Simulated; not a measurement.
# Ag2Fe2S4, r2SCAN: a self-consistent calculation at fixed positions

Program: an electronic-structure code (development build), plane waves with its own PAW datasets. The cell matches entry 9004979 of the Crystallography Open Database, at 0.983 times its volume per atom.

## Input

Lengths are in Å, energies in eV and positions fractional. Keys for the starting density, mixing and convergence are left out.

```yaml
crystal:
  lattice:
    - [0.0, 5.40557, 0.0]
    - [5.40557, 0.0, 0.0]
    - [2.702785, 2.702785, -5.392496]
  atoms:
    - { symbol: Ag, position: [0.0, 0.0, 0.0] }
    - { symbol: Ag, position: [0.75, 0.25, 0.5] }
    - { symbol: Fe, position: [0.5, 0.5, 0.0] }
    - { symbol: Fe, position: [0.25, 0.75, 0.5] }
    - { symbol: S, position: [0.375, 0.4107, 0.75] }
    - { symbol: S, position: [0.5893, 0.125, 0.25] }
    - { symbol: S, position: [0.875, 0.8393, 0.75] }
    - { symbol: S, position: [0.1607, 0.625, 0.25] }
kpoints:
  mp_grid: { grid: [4, 4, 4], shift: [0.0, 0.0, 0.5] }
magnetization:
  spin_polarized: false
scf:
  occupations: { method: fermi_dirac }
  lower_state_search: "off"
hamiltonian:
  pseudopotentials: { kind: paw }
  xc: r2scan
basis:
  ecutwfc: 500
```

## Result

- Free energy: -27803.2974 eV per cell, -3475.4122 eV per atom (its zero depends on the PAW datasets)
- Energy extrapolated to zero smearing: -27803.1765 eV per cell
- Valence electrons: 94
- k-points at the start of the run: 11
- Spin: not polarised

Electrons near each atom are the smooth valence density's integral over a sphere (radii in Å: Ag 1.40, Fe 1.40, S 1.32). The spheres may overlap, only waves up to 11 Å⁻¹ are summed, and the values aren't ionic charges.

| Atom | Electrons |
|---|---|
| Ag 1 | 18.16 |
| Ag 2 | 18.16 |
| Fe 3 | 15.90 |
| Fe 4 | 15.90 |
| S 5 | 5.48 |
| S 6 | 5.48 |
| S 7 | 5.48 |
| S 8 | 5.48 |

Long-wave Fourier components of the smooth valence density, as its integral over the cell times exp(-iG·r), in electrons:

| h k l | d, Å | Re | Im |
|---|---|---|---|
| 0 1 0 | 4.832 | 0.81 | -0.81 |
| 0 1 1 | 4.832 | 0.81 | 0.81 |
| 1 0 0 | 4.832 | 0.81 | 0.81 |
| 1 0 1 | 4.832 | 0.81 | -0.81 |
| 1 1 0 | 3.118 | 49.2 | 10.8 |
| 1 1 2 | 3.118 | 49.2 | -10.8 |
| 1 -1 1 | 3.118 | 49.2 | 10.8 |
| 1 -1 -1 | 3.118 | 49.2 | -10.8 |
| 0 1 2 | 2.993 | 2.08 | -2.08 |
| 0 1 -1 | 2.993 | 2.08 | 2.08 |
| 1 0 2 | 2.993 | 2.08 | 2.08 |
| 1 0 -1 | 2.993 | 2.08 | -2.08 |
| 0 2 1 | 2.703 | 36.7 | 0.00 |
| 2 0 1 | 2.703 | 36.7 | 0.00 |

This state isn't known to be the ground state.
